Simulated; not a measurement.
# Ag2HoIn, PBEsol: a self-consistent calculation at fixed positions

Program: an electronic-structure code (development build), plane waves with its own PAW datasets. The cell is disordered. It was generated, and needn't be a real material.

## Input

Lengths are in Å, energies in eV and positions fractional. Keys for the starting density, mixing and convergence are left out.

```yaml
crystal:
  lattice:
    - [4.579588, -0.211076, 0.650429]
    - [-0.549965, 4.247549, 0.18291]
    - [0.269243, -0.01133, 4.356662]
  atoms:
    - { symbol: Ag, position: [0.817402, 0.061607, 0.179735] }
    - { symbol: Ag, position: [0.221003, 0.10452, 0.570904] }
    - { symbol: Ho, position: [0.440882, 0.52077, 0.008486] }
    - { symbol: In, position: [0.92267, 0.564396, 0.478367] }
kpoints:
  mp_grid: { grid: [4, 4, 4], shift: [0.5, 0.5, 0.5] }
magnetization:
  spin_polarized: false
scf:
  occupations: { method: fermi_dirac }
  lower_state_search: "off"
hamiltonian:
  pseudopotentials: { kind: paw }
  xc: pbesol
basis:
  ecutwfc: 420
```

## Result

- Free energy: -31775.1672 eV per cell, -7943.7918 eV per atom (its zero depends on the PAW datasets)
- Energy extrapolated to zero smearing: -31774.8115 eV per cell
- Valence electrons: 72
- k-points at the start of the run: 32
- Spin: not polarised

Electrons near each atom are the smooth valence density's integral over a sphere (radii in Å: Ag 1.40, Ho 1.40, In 1.40). The spheres may overlap, only waves up to 11 Å⁻¹ are summed, and the values aren't ionic charges.

| Atom | Electrons |
|---|---|
| Ag 1 | 18.26 |
| Ag 2 | 18.25 |
| Ho 3 | 19.07 |
| In 4 | 11.81 |

Long-wave Fourier components of the smooth valence density, as its integral over the cell times exp(-iG·r), in electrons:

| h k l | d, Å | Re | Im |
|---|---|---|---|
| 1 0 0 | 4.465 | 2.39 | -2.57 |
| 0 0 1 | 4.266 | -0.49 | -9.47 |
| 0 1 0 | 4.218 | 1.14 | -9.18 |
| 1 0 1 | 3.469 | -3.51 | 4.08 |
| 1 -1 0 | 3.377 | 18.3 | 5.10 |
| 0 1 1 | 3.106 | -11.3 | -0.89 |
| 0 1 -1 | 2.902 | -9.92 | 8.13 |
| 1 1 0 | 2.827 | 8.75 | 0.14 |
| 1 0 -1 | 2.804 | -33.1 | 11.0 |
| 1 -1 1 | 2.793 | 21.7 | 27.3 |
| 1 1 1 | 2.578 | 37.4 | 6.38 |
| 1 -1 -1 | 2.523 | -5.33 | 18.6 |
| 2 0 0 | 2.232 | -4.31 | 15.4 |
| 1 1 -1 | 2.184 | 12.7 | 20.8 |

This state isn't known to be the ground state.
